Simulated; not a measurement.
# LaTl3, PBE: a self-consistent calculation at fixed positions

Program: an electronic-structure code (development build), plane waves with its own PAW datasets. The cell is a known structure type with other elements put in, then strained and with its atoms displaced. It was generated, and needn't be a real material.

## Input

Lengths are in Å, energies in eV and positions fractional. Keys for the starting density, mixing and convergence are left out.

```yaml
crystal:
  lattice:
    - [4.844164, -0.187445, -0.043658]
    - [-0.187445, 4.799712, -0.063789]
    - [-0.043658, -0.063789, 4.78351]
  atoms:
    - { symbol: La, position: [0.900372, 0.082083, 0.989914] }
    - { symbol: Tl, position: [0.937037, 0.528035, 0.516137] }
    - { symbol: Tl, position: [0.485254, 0.035594, 0.454359] }
    - { symbol: Tl, position: [0.489874, 0.556309, 0.082037] }
kpoints:
  mp_grid: { grid: [4, 4, 4], shift: [0.5, 0.5, 0.0] }
magnetization:
  spin_polarized: false
scf:
  occupations: { method: fermi_dirac }
  lower_state_search: "off"
hamiltonian:
  pseudopotentials: { kind: paw }
  xc: pbe
basis:
  ecutwfc: 420
```

## Result

- Free energy: -40582.7975 eV per cell, -10145.6994 eV per atom (its zero depends on the PAW datasets)
- Energy extrapolated to zero smearing: -40582.7562 eV per cell
- Valence electrons: 50
- k-points at the start of the run: 32
- Spin: not polarised

Electrons near each atom are the smooth valence density's integral over a sphere (radii in Å: La 1.40, Tl 1.40). The spheres may overlap, only waves up to 11 Å⁻¹ are summed, and the values aren't ionic charges.

| Atom | Electrons |
|---|---|
| La 1 | 8.29 |
| Tl 2 | 11.37 |
| Tl 3 | 11.41 |
| Tl 4 | 11.41 |

Long-wave Fourier components of the smooth valence density, as its integral over the cell times exp(-iG·r), in electrons:

| h k l | d, Å | Re | Im |
|---|---|---|---|
| 1 0 0 | 4.832 | -4.88 | 6.46 |
| 0 1 0 | 4.787 | -3.22 | -0.53 |
| 0 0 1 | 4.782 | -3.67 | -6.19 |
| 1 -1 0 | 3.542 | -5.05 | 1.04 |
| 1 0 -1 | 3.433 | -1.73 | -6.94 |
| 0 1 -1 | 3.431 | -2.73 | -0.65 |
| 1 0 1 | 3.366 | -3.58 | 7.03 |
| 0 1 1 | 3.337 | -1.09 | 1.22 |
| 1 1 0 | 3.276 | -3.15 | -2.29 |
| 1 -1 1 | 2.854 | 18.9 | 9.37 |
| 1 -1 -1 | 2.838 | 17.0 | 12.5 |
| 1 1 -1 | 2.744 | 20.9 | 0.97 |
| 1 1 1 | 2.663 | 19.0 | -2.13 |
| 2 0 0 | 2.416 | 14.7 | 7.75 |

This state isn't known to be the ground state.
